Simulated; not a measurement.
# CaF6Ti, r2SCAN +U: a self-consistent calculation at fixed positions

Program: an electronic-structure code (development build), plane waves with its own PAW datasets. The cell is strained, with displaced atoms. It was generated, and needn't be a real material.

## Input

Lengths are in Å, energies in eV and positions fractional. Keys for the starting density, mixing and convergence are left out.

```yaml
crystal:
  lattice:
    - [2.94777, 1.700306, 4.813635]
    - [-2.950974, 1.703304, 4.814536]
    - [-2.946775, -5.109097, 0.002279]
  atoms:
    - { symbol: Ca, position: [0.00778, 0.493348, 0.505488] }
    - { symbol: F, position: [0.465995, 0.723214, 0.231124] }
    - { symbol: F, position: [0.950017, 0.231558, 0.715054] }
    - { symbol: F, position: [0.958527, 0.231245, 0.235358] }
    - { symbol: F, position: [0.534202, 0.279314, 0.766112] }
    - { symbol: F, position: [0.041628, 0.767344, 0.767829] }
    - { symbol: F, position: [0.035766, 0.77061, 0.274987] }
    - { symbol: Ti, position: [0.010209, 0.995935, 0.006127] }
kpoints:
  mp_grid: { grid: [4, 4, 4], shift: [0.0, 0.0, 0.0] }
magnetization:
  spin_polarized: false
scf:
  occupations: { method: fermi_dirac, width: 0.0293 }
hamiltonian:
  pseudopotentials: { kind: paw }
  xc: r2scan
  hubbard:
    projectors: all-electron-ortho-atomic
    sites: [{ species: Ti, l: d, u_eff: 5.33 }]
basis:
  ecutwfc: 500
```

## Result

- Free energy: -9193.3036 eV per cell, -1149.1630 eV per atom (its zero depends on the PAW datasets)
- Energy extrapolated to zero smearing: -9193.3036 eV per cell
- Valence electrons: 64
- k-points at the start of the run: 36
- Spin: not polarised

Electrons near each atom are the smooth valence density's integral over a sphere (radii in Å: Ca 1.40, F 0.96, Ti 1.40). The spheres may overlap, only waves up to 11 Å⁻¹ are summed, and the values aren't ionic charges.

| Atom | Electrons |
|---|---|
| Ca 1 | 8.55 |
| F 2 | 6.75 |
| F 3 | 6.75 |
| F 4 | 6.75 |
| F 5 | 6.74 |
| F 6 | 6.75 |
| F 7 | 6.75 |
| Ti 8 | 11.24 |

Eigenvalues of the Hubbard occupation matrices (for one spin):

- Ti 8 3d: 0.11 0.12 0.12 0.25 0.25

Long-wave Fourier components of the smooth valence density, as its integral over the cell times exp(-iG·r), in electrons:

| h k l | d, Å | Re | Im |
|---|---|---|---|
| 0 0 1 | 4.819 | 1.83 | -0.13 |
| 0 1 0 | 4.818 | 2.30 | -0.09 |
| 1 1 0 | 4.815 | 16.3 | -0.10 |
| 1 0 -1 | 4.814 | 1.86 | -0.11 |
| 1 0 0 | 4.172 | 27.3 | -0.33 |
| 0 1 1 | 4.171 | 27.1 | 0.32 |
| 1 1 -1 | 4.170 | 27.2 | 0.07 |
| 0 1 -1 | 2.952 | 1.36 | 1.64 |
| 1 1 1 | 2.950 | 2.17 | -0.07 |
| 1 -1 -1 | 2.949 | 1.34 | -0.50 |
| 1 2 0 | 2.949 | 2.43 | -0.43 |
| 1 0 -2 | 2.949 | 1.41 | -0.01 |
| 2 1 -1 | 2.947 | 2.44 | -0.76 |
| 1 0 1 | 2.517 | -2.82 | -0.61 |

This state isn't known to be the ground state.
